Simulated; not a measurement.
# Se4Ca6Au2, a composed functional: a self-consistent calculation at fixed positions

Program: an electronic-structure code (development build), plane waves with its own PAW datasets. The cell is disordered. It was generated, and needn't be a real material.

## Input

Lengths are in Å, energies in eV and positions fractional. Keys for the starting density, mixing and convergence are left out.

```yaml
crystal:
  lattice:
    - [6.537509, -0.201121, 0.940512]
    - [-0.267667, 7.100338, -0.104956]
    - [0.227963, 0.271498, 8.024613]
  atoms:
    - { symbol: Se, position: [0.54826, 0.530205, 0.682386] }
    - { symbol: Se, position: [0.078871, 0.730767, 0.53302] }
    - { symbol: Se, position: [0.011456, 0.580098, 0.225865] }
    - { symbol: Se, position: [0.210298, 0.852128, 0.873406] }
    - { symbol: Ca, position: [0.692613, 0.834724, 0.402936] }
    - { symbol: Ca, position: [0.414762, 0.043993, 0.145248] }
    - { symbol: Ca, position: [0.876042, 0.269738, 0.512451] }
    - { symbol: Ca, position: [0.766767, 0.901148, 0.812887] }
    - { symbol: Ca, position: [0.373552, 0.449042, 0.364747] }
    - { symbol: Ca, position: [0.715471, 0.449846, 0.996709] }
    - { symbol: Au, position: [0.31766, 0.065738, 0.570208] }
    - { symbol: Au, position: [0.951919, 0.107382, 0.111992] }
kpoints:
  mp_grid: { grid: [3, 3, 3], shift: [0.0, 0.0, 0.0] }
magnetization:
  spin_polarized: false
scf:
  occupations: { method: fermi_dirac, width: 0.0184 }
  lower_state_search: "off"
hamiltonian:
  pseudopotentials: { kind: paw }
  xc: { exchange: { rpbe: 0.7, slater: 0.3 }, correlation: pbesol }
basis:
  ecutwfc: 420
```

## Result

- Free energy: -58722.1022 eV per cell, -4893.5085 eV per atom (its zero depends on the PAW datasets)
- Energy extrapolated to zero smearing: -58722.0972 eV per cell
- Valence electrons: 162
- k-points at the start of the run: 14
- Spin: not polarised

Electrons near each atom are the smooth valence density's integral over a sphere (radii in Å: Se 1.40, Ca 1.40, Au 1.40). The spheres may overlap, only waves up to 11 Å⁻¹ are summed, and the values aren't ionic charges.

| Atom | Electrons |
|---|---|
| Se 1 | 14.97 |
| Se 2 | 14.88 |
| Se 3 | 14.91 |
| Se 4 | 14.82 |
| Ca 5 | 8.44 |
| Ca 6 | 8.38 |
| Ca 7 | 8.35 |
| Ca 8 | 8.39 |
| Ca 9 | 8.44 |
| Ca 10 | 8.38 |
| Au 11 | 17.72 |
| Au 12 | 17.73 |

Long-wave Fourier components of the smooth valence density, as its integral over the cell times exp(-iG·r), in electrons:

| h k l | d, Å | Re | Im |
|---|---|---|---|
| 0 0 1 | 7.913 | -14.9 | -0.92 |
| 0 1 0 | 7.086 | 11.2 | 14.9 |
| 1 0 0 | 6.495 | 15.2 | -8.20 |
| 1 0 1 | 5.503 | 15.7 | -9.34 |
| 0 1 1 | 5.360 | -3.82 | 0.52 |
| 0 1 -1 | 5.201 | 23.4 | -11.9 |
| 1 -1 0 | 4.974 | -1.95 | -25.2 |
| 1 0 -1 | 4.646 | 5.53 | 33.0 |
| 1 1 0 | 4.621 | 14.3 | -7.24 |
| 1 -1 1 | 4.436 | 13.2 | 18.5 |
| 1 1 1 | 4.261 | 28.8 | 10.2 |
| 1 -1 -1 | 4.018 | -18.9 | -4.20 |
| 0 0 2 | 3.957 | 10.6 | -20.4 |
| 1 1 -1 | 3.765 | 1.88 | -31.2 |

This state isn't known to be the ground state.
